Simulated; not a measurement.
# Ni2SrGa2, r2SCAN: a self-consistent calculation at fixed positions

Program: an electronic-structure code (development build), plane waves with its own PAW datasets. The cell is a known structure type with other elements put in, then strained and with its atoms displaced. It was generated, and needn't be a real material.

## Input

Lengths are in Å, energies in eV and positions fractional. Keys for the starting density, mixing and convergence are left out.

```yaml
crystal:
  lattice:
    - [-0.089353, 4.138887, -0.024511]
    - [4.249867, -0.089353, 0.045381]
    - [2.025435, 2.054377, -4.878271]
  atoms:
    - { symbol: Ni, position: [0.744853, 0.276131, 0.50857] }
    - { symbol: Ni, position: [0.334844, 0.723261, 0.478617] }
    - { symbol: Sr, position: [0.042821, 0.016375, 0.980076] }
    - { symbol: Ga, position: [0.368933, 0.393063, 0.204094] }
    - { symbol: Ga, position: [0.629326, 0.625358, 0.771224] }
kpoints:
  mp_grid: { grid: [5, 5, 4], shift: [0.0, 0.5, 0.5] }
magnetization:
  spin_polarized: false
scf:
  occupations: { method: fermi_dirac }
  lower_state_search: "off"
hamiltonian:
  pseudopotentials: { kind: paw }
  xc: r2scan
basis:
  ecutwfc: 500
```

## Result

- Free energy: -22826.5979 eV per cell, -4565.3196 eV per atom (its zero depends on the PAW datasets)
- Energy extrapolated to zero smearing: -22826.5380 eV per cell
- Valence electrons: 72
- k-points at the start of the run: 50
- Spin: not polarised

Electrons near each atom are the smooth valence density's integral over a sphere (radii in Å: Ni 1.38, Sr 1.40, Ga 1.40). The spheres may overlap, only waves up to 11 Å⁻¹ are summed, and the values aren't ionic charges.

| Atom | Electrons |
|---|---|
| Ni 1 | 17.59 |
| Ni 2 | 17.59 |
| Sr 3 | 8.16 |
| Ga 4 | 12.47 |
| Ga 5 | 12.56 |

Long-wave Fourier components of the smooth valence density, as its integral over the cell times exp(-iG·r), in electrons:

| h k l | d, Å | Re | Im |
|---|---|---|---|
| 0 0 1 | 4.888 | -20.3 | -0.03 |
| 0 1 0 | 3.926 | -14.4 | 0.26 |
| 0 1 1 | 3.864 | -2.82 | 0.13 |
| 1 0 1 | 3.825 | -6.09 | -3.50 |
| 1 0 0 | 3.794 | -16.4 | 0.43 |
| 1 -1 0 | 3.028 | -1.07 | 6.58 |
| 1 1 1 | 2.902 | -4.40 | 4.94 |
| 0 1 -1 | 2.612 | 13.8 | -2.06 |
| 1 -1 1 | 2.601 | 31.9 | -4.47 |
| 1 0 2 | 2.574 | 6.69 | 1.21 |
| 0 1 2 | 2.559 | 1.67 | 0.48 |
| 1 -1 -1 | 2.547 | 26.0 | -7.25 |
| 1 0 -1 | 2.546 | 21.5 | -4.70 |
| 1 1 0 | 2.503 | 27.5 | -7.36 |

This state isn't known to be the ground state.
